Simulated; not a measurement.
# O2Cd2F2Ca2, PBE: a self-consistent calculation at fixed positions

Program: an electronic-structure code (development build), plane waves with its own PAW datasets. The cell is a known structure type with other elements put in, at an estimated volume. It was generated, and needn't be a real material.

## Input

Lengths are in Å, energies in eV and positions fractional. Keys for the starting density, mixing and convergence are left out.

```yaml
crystal:
  lattice:
    - [2.590711, 2.590711, 0.0]
    - [2.590711, -2.590711, 0.0]
    - [0.0, 0.0, -13.137224]
  atoms:
    - { symbol: O, position: [0.25, 0.25, 0.0] }
    - { symbol: O, position: [0.75, 0.75, 0.0] }
    - { symbol: Cd, position: [0.25, 0.75, 0.9051] }
    - { symbol: Cd, position: [0.75, 0.25, 0.0949] }
    - { symbol: F, position: [0.25, 0.25, 0.5] }
    - { symbol: F, position: [0.75, 0.75, 0.5] }
    - { symbol: Ca, position: [0.25, 0.75, 0.5994] }
    - { symbol: Ca, position: [0.75, 0.25, 0.4006] }
kpoints:
  mp_grid: { grid: [5, 5, 2], shift: [0.0, 0.0, 0.5] }
magnetization:
  spin_polarized: false
scf:
  occupations: { method: fermi_dirac }
  lower_state_search: "off"
hamiltonian:
  pseudopotentials: { kind: paw }
  xc: pbe
basis:
  ecutwfc: 420
```

## Result

- Free energy: -22894.9122 eV per cell, -2861.8640 eV per atom (its zero depends on the PAW datasets)
- Energy extrapolated to zero smearing: -22894.8197 eV per cell
- Valence electrons: 86
- k-points at the start of the run: 6
- Spin: not polarised

Electrons near each atom are the smooth valence density's integral over a sphere (radii in Å: O 0.95, Cd 1.40, F 0.96, Ca 1.40). The spheres may overlap, only waves up to 11 Å⁻¹ are summed, and the values aren't ionic charges.

| Atom | Electrons |
|---|---|
| O 1 | 5.55 |
| O 2 | 5.55 |
| Cd 3 | 18.73 |
| Cd 4 | 18.73 |
| F 5 | 6.77 |
| F 6 | 6.77 |
| Ca 7 | 8.54 |
| Ca 8 | 8.54 |

Long-wave Fourier components of the smooth valence density, as its integral over the cell times exp(-iG·r), in electrons:

| h k l | d, Å | Re | Im |
|---|---|---|---|
| 0 0 1 | 13.137 | 14.9 | 0.00 |
| 0 0 2 | 6.569 | 43.4 | 0.00 |
| 0 0 3 | 4.379 | -4.74 | 0.00 |
| 0 1 1 | 3.529 | -23.9 | 0.00 |
| 0 1 -1 | 3.529 | 23.9 | 0.00 |
| 1 0 1 | 3.529 | 23.9 | 0.00 |
| 1 0 -1 | 3.529 | -23.9 | 0.00 |
| 0 0 4 | 3.284 | -9.18 | 0.00 |
| 0 1 2 | 3.200 | -14.9 | 0.00 |
| 0 1 -2 | 3.200 | 14.9 | 0.00 |
| 1 0 2 | 3.200 | 14.9 | 0.00 |
| 1 0 -2 | 3.200 | -14.9 | 0.00 |
| 0 1 3 | 2.810 | -35.3 | 0.00 |
| 0 1 -3 | 2.810 | 35.3 | 0.00 |

This state isn't known to be the ground state.
